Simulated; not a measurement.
# Pb2Au4Zr2S8, r2SCAN: a self-consistent calculation at fixed positions

Program: an electronic-structure code (development build), plane waves with its own PAW datasets. The cell is a known structure type with other elements put in, at an estimated volume, with no exact symmetry. It was generated, and needn't be a real material.

## Input

Lengths are in Å, energies in eV and positions fractional. Keys for the starting density, mixing and convergence are left out.

```yaml
crystal:
  lattice:
    - [0.02397345, 7.91934922, -0.23656515]
    - [7.72949571, -3.93712091, 0.21974764]
    - [2.12859504, 0.19018739, -5.82900241]
  atoms:
    - { symbol: Pb, position: [0.615243, 0.00095, 0.747898] }
    - { symbol: Pb, position: [0.377334, 0.992952, 0.258007] }
    - { symbol: Au, position: [0.627806, 0.502073, 0.759491] }
    - { symbol: Au, position: [0.122011, 0.496412, 0.735883] }
    - { symbol: Au, position: [0.376837, 0.508689, 0.227011] }
    - { symbol: Au, position: [0.869181, 0.494999, 0.274957] }
    - { symbol: Zr, position: [0.124805, 0.998919, 0.744447] }
    - { symbol: Zr, position: [0.883544, 0.997837, 0.243243] }
    - { symbol: S, position: [0.213819, 0.195893, 0.00274] }
    - { symbol: S, position: [0.996799, 0.811937, 0.496325] }
    - { symbol: S, position: [0.803573, 0.802935, 0.014733] }
    - { symbol: S, position: [0.990515, 0.200021, 0.505026] }
    - { symbol: S, position: [0.449208, 0.217147, 0.531037] }
    - { symbol: S, position: [0.230243, 0.788838, 0.975676] }
    - { symbol: S, position: [0.5633, 0.787588, 0.465183] }
    - { symbol: S, position: [0.757839, 0.213113, 0.042371] }
kpoints:
  mp_grid: { grid: [3, 3, 3], shift: [0.0, 0.0, 0.5] }
magnetization:
  spin_polarized: false
scf:
  occupations: { method: fermi_dirac }
  lower_state_search: "off"
hamiltonian:
  pseudopotentials: { kind: paw }
  xc: r2scan
basis:
  ecutwfc: 500
```

## Result

- Free energy: -92137.6372 eV per cell, -5758.6023 eV per atom (its zero depends on the PAW datasets)
- Energy extrapolated to zero smearing: -92137.5780 eV per cell
- Valence electrons: 176
- k-points at the start of the run: 14
- Spin: not polarised

Electrons near each atom are the smooth valence density's integral over a sphere (radii in Å: Pb 1.40, Au 1.40, Zr 1.40, S 1.32). The spheres may overlap, only waves up to 11 Å⁻¹ are summed, and the values aren't ionic charges.

| Atom | Electrons |
|---|---|
| Pb 1 | 11.95 |
| Pb 2 | 11.98 |
| Au 3 | 17.53 |
| Au 4 | 17.51 |
| Au 5 | 17.52 |
| Au 6 | 17.52 |
| Zr 7 | 10.16 |
| Zr 8 | 10.24 |
| S 9 | 5.42 |
| S 10 | 5.48 |
| S 11 | 5.47 |
| S 12 | 5.36 |
| S 13 | 5.36 |
| S 14 | 5.33 |
| S 15 | 5.36 |
| S 16 | 5.30 |

Long-wave Fourier components of the smooth valence density, as its integral over the cell times exp(-iG·r), in electrons:

| h k l | d, Å | Re | Im |
|---|---|---|---|
| 0 1 0 | 7.306 | -12.4 | 0.72 |
| 1 -1 0 | 6.999 | 1.50 | -0.96 |
| 1 0 0 | 6.911 | 1.33 | 0.90 |
| 0 0 1 | 5.848 | -1.35 | -0.86 |
| 0 1 1 | 5.548 | 1.78 | -0.12 |
| 1 0 1 | 5.014 | -1.37 | -1.66 |
| 1 -1 -1 | 4.737 | 1.48 | 1.51 |
| 1 -1 1 | 4.274 | 2.34 | 1.18 |
| 1 -2 0 | 4.175 | -1.75 | -3.11 |
| 1 1 0 | 4.120 | -1.89 | -2.08 |
| 1 0 -1 | 4.063 | -2.05 | -1.96 |
| 1 1 1 | 4.007 | 3.67 | -0.23 |
| 0 1 -1 | 3.970 | -1.39 | 0.95 |
| 2 -1 0 | 3.954 | 1.32 | 0.07 |

This state isn't known to be the ground state.
